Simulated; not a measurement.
# Hg3SnO, HSE06: a self-consistent calculation at fixed positions

Program: an electronic-structure code (development build), plane waves with its own PAW datasets. The cell is a known structure type with other elements put in, at an estimated volume. It was generated, and needn't be a real material.

## Input

Lengths are in Å, energies in eV and positions fractional. Keys for the starting density, mixing and convergence are left out.

```yaml
crystal:
  lattice:
    - [4.964035, 0.0, 0.0]
    - [0.0, 4.964035, 0.0]
    - [0.0, 0.0, 4.964035]
  atoms:
    - { symbol: Hg, position: [0.5, 0.0, 0.0] }
    - { symbol: Hg, position: [0.0, 0.5, 0.0] }
    - { symbol: Hg, position: [0.0, 0.0, 0.5] }
    - { symbol: Sn, position: [0.5, 0.5, 0.5] }
    - { symbol: O, position: [0.0, 0.0, 0.0] }
kpoints:
  mp_grid: { grid: [2, 2, 2], shift: [0, 0, 0] }
magnetization:
  spin_polarized: false
scf:
  occupations: { method: fermi_dirac }
hamiltonian:
  pseudopotentials: { kind: paw }
  xc: hse06
basis:
  ecutwfc: 420
```

## Result

The hybrid ran on the mesh above. Its free energy and density were then corrected to a 4×4×4 mesh, by adding the change that a PBE run showed between the two meshes.

- Free energy: -48040.9728 eV per cell, -9608.1946 eV per atom (its zero depends on the PAW datasets)
- Valence electrons: 80
- k-points at the start of the run: 4
- Spin: not polarised

Electrons near each atom are the smooth valence density's integral over a sphere (radii in Å: Hg 1.40, Sn 1.40, O 0.95). The spheres may overlap, only waves up to 11 Å⁻¹ are summed, and the values aren't ionic charges.

| Atom | Electrons |
|---|---|
| Hg 1 | 18.42 |
| Hg 2 | 18.42 |
| Hg 3 | 18.42 |
| Sn 4 | 11.92 |
| O 5 | 5.45 |

Long-wave Fourier components of the smooth valence density, as its integral over the cell times exp(-iG·r), in electrons:

| h k l | d, Å | Re | Im |
|---|---|---|---|
| 0 0 1 | 4.964 | 11.0 | 0.00 |
| 0 1 0 | 4.964 | 11.0 | 0.00 |
| 1 0 0 | 4.964 | 11.0 | 0.00 |
| 0 1 1 | 3.510 | -0.07 | 0.00 |
| 0 1 -1 | 3.510 | -0.07 | 0.00 |
| 1 0 1 | 3.510 | -0.07 | 0.00 |
| 1 0 -1 | 3.510 | -0.07 | 0.00 |
| 1 1 0 | 3.510 | -0.07 | 0.00 |
| 1 -1 0 | 3.510 | -0.07 | 0.00 |
| 1 1 1 | 2.866 | -39.5 | 0.00 |
| 1 1 -1 | 2.866 | -39.5 | 0.00 |
| 1 -1 1 | 2.866 | -39.5 | 0.00 |
| 1 -1 -1 | 2.866 | -39.5 | 0.00 |
| 0 0 2 | 2.482 | 41.9 | 0.00 |

This state isn't known to be the ground state.
